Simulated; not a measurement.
# Si4Cm2, r2SCAN +U: a self-consistent calculation at fixed positions

Program: an electronic-structure code (development build), plane waves with its own PAW datasets. The cell is a known structure type with other elements put in, at an estimated volume. It was generated, and needn't be a real material.

## Input

Lengths are in Å, energies in eV and positions fractional. Keys for the starting density, mixing and convergence are left out.

```yaml
crystal:
  lattice:
    - [3.82298023, 0.0, 0.0]
    - [-1.91148962, 3.31080175, 0.0]
    - [0.0, 0.0, 8.25439233]
  atoms:
    - { symbol: Si, position: [0.3333, 0.6667, 0.25], spin: 0.0 }
    - { symbol: Si, position: [0.3333, 0.6667, 0.75], spin: 0.0 }
    - { symbol: Si, position: [0.6666, 0.3333, 0.25], spin: 0.0 }
    - { symbol: Si, position: [0.6666, 0.3333, 0.75], spin: 0.0 }
    - { symbol: Cm, position: [0.0, 0.0, 0.0], spin: 7.0 }
    - { symbol: Cm, position: [0.0, 0.0, 0.5], spin: -7.0 }
kpoints:
  mp_grid: { grid: [5, 5, 2], shift: [0.0, 0.0, 0.0] }
magnetization:
  spin_polarized: true
scf:
  occupations: { method: fermi_dirac, width: 0.0425 }
hamiltonian:
  pseudopotentials: { kind: paw }
  xc: r2scan
  hubbard: { projectors: atomic, sites: [{ species: Cm, l: f, u_eff: 4.96 }] }
basis:
  ecutwfc: 500
```

## Result

- Free energy: -34956.5490 eV per cell, -5826.0915 eV per atom (its zero depends on the PAW datasets)
- Energy extrapolated to zero smearing: -34956.5405 eV per cell
- Valence electrons: 52
- k-points at the start of the run: 18
- Spin: collinear
- Total spin moment of the cell: about 0.0 μB

Electrons near each atom are the smooth valence density's integral over a sphere (radii in Å: Si 1.40, Cm 1.40). The spheres may overlap, only waves up to 11 Å⁻¹ are summed, and the values aren't ionic charges. The spin moments are the program's own, from other spheres that don't overlap.

| Atom | Electrons | Spin moment, μB |
|---|---|---|
| Si 1 | 4.04 | 0.00 |
| Si 2 | 4.04 | 0.00 |
| Si 3 | 4.04 | 0.00 |
| Si 4 | 4.04 | 0.00 |
| Cm 5 | 15.49 | 6.99 |
| Cm 6 | 15.49 | -6.99 |

Long-wave Fourier components of the smooth valence density, as its integral over the cell times exp(-iG·r), in electrons:

| h k l | d, Å | Re | Im |
|---|---|---|---|
| 0 0 2 | 4.127 | 16.6 | 0.00 |
| 0 1 0 | 3.311 | 18.1 | 0.00 |
| 1 -1 0 | 3.311 | 18.1 | 0.00 |
| 1 0 0 | 3.311 | 18.1 | 0.00 |
| 0 1 2 | 2.583 | 17.3 | 0.00 |
| 0 1 -2 | 2.583 | 17.3 | 0.00 |
| 1 0 2 | 2.583 | 17.3 | 0.00 |
| 1 0 -2 | 2.583 | 17.3 | 0.00 |
| 1 -1 2 | 2.583 | 17.3 | 0.00 |
| 1 -1 -2 | 2.583 | 17.3 | 0.00 |
| 0 0 4 | 2.064 | 11.7 | 0.00 |
| 1 1 0 | 1.911 | 9.66 | 0.00 |
| 1 -2 0 | 1.911 | 9.66 | 0.00 |
| 2 -1 0 | 1.911 | 9.66 | 0.00 |

This state isn't known to be the ground state. An open f shell has many self-consistent states, and a run often ends in a higher one.
